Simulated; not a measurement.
# Zn2O2, revPBE: a self-consistent calculation at fixed positions

Program: an electronic-structure code (development build), plane waves with its own PAW datasets. The cell is a known structure type with other elements put in, at an estimated volume. It was generated, and needn't be a real material.

## Input

Lengths are in Å, energies in eV and positions fractional. Keys for the starting density, mixing and convergence are left out.

```yaml
crystal:
  lattice:
    - [3.053384, 0.0, 0.0]
    - [-1.526692, 2.644312, 0.0]
    - [0.0, 0.0, 4.953672]
  atoms:
    - { symbol: Zn, position: [0.33333, 0.66667, 0.0] }
    - { symbol: Zn, position: [0.66666, 0.33333, 0.5] }
    - { symbol: O, position: [0.33333, 0.66667, 0.3771] }
    - { symbol: O, position: [0.66666, 0.33333, 0.8771] }
kpoints:
  mp_grid: { grid: [7, 7, 4], shift: [0.0, 0.0, 0.0] }
magnetization:
  spin_polarized: false
scf:
  occupations: { method: fermi_dirac }
  lower_state_search: "off"
hamiltonian:
  pseudopotentials: { kind: paw }
  xc: revpbe
basis:
  ecutwfc: 420
```

## Result

- Free energy: -7782.6643 eV per cell, -1945.6661 eV per atom (its zero depends on the PAW datasets)
- Energy extrapolated to zero smearing: -7782.6642 eV per cell
- Valence electrons: 36
- k-points at the start of the run: 24
- Spin: not polarised

Electrons near each atom are the smooth valence density's integral over a sphere (radii in Å: Zn 1.40, O 0.95). The spheres may overlap, only waves up to 11 Å⁻¹ are summed, and the values aren't ionic charges.

| Atom | Electrons |
|---|---|
| Zn 1 | 12.67 |
| Zn 2 | 12.67 |
| O 3 | 5.86 |
| O 4 | 5.86 |

Long-wave Fourier components of the smooth valence density, as its integral over the cell times exp(-iG·r), in electrons:

| h k l | d, Å | Re | Im |
|---|---|---|---|
| 0 1 0 | 2.644 | -12.0 | 0.00 |
| 1 0 0 | 2.644 | -12.0 | 0.00 |
| 1 -1 0 | 2.644 | -12.0 | 0.00 |
| 0 0 2 | 2.477 | 15.3 | 7.83 |
| 0 1 1 | 2.333 | 4.45 | 7.99 |
| 0 1 -1 | 2.333 | -4.45 | 7.99 |
| 1 0 1 | 2.333 | -4.45 | -7.99 |
| 1 0 -1 | 2.333 | 4.45 | -7.99 |
| 1 -1 1 | 2.333 | 4.45 | 7.99 |
| 1 -1 -1 | 2.333 | -4.45 | 7.99 |
| 0 1 2 | 1.808 | -6.00 | -2.59 |
| 0 1 -2 | 1.808 | -6.00 | 2.59 |
| 1 0 2 | 1.808 | -6.00 | -2.59 |
| 1 0 -2 | 1.808 | -6.00 | 2.59 |

This state isn't known to be the ground state.
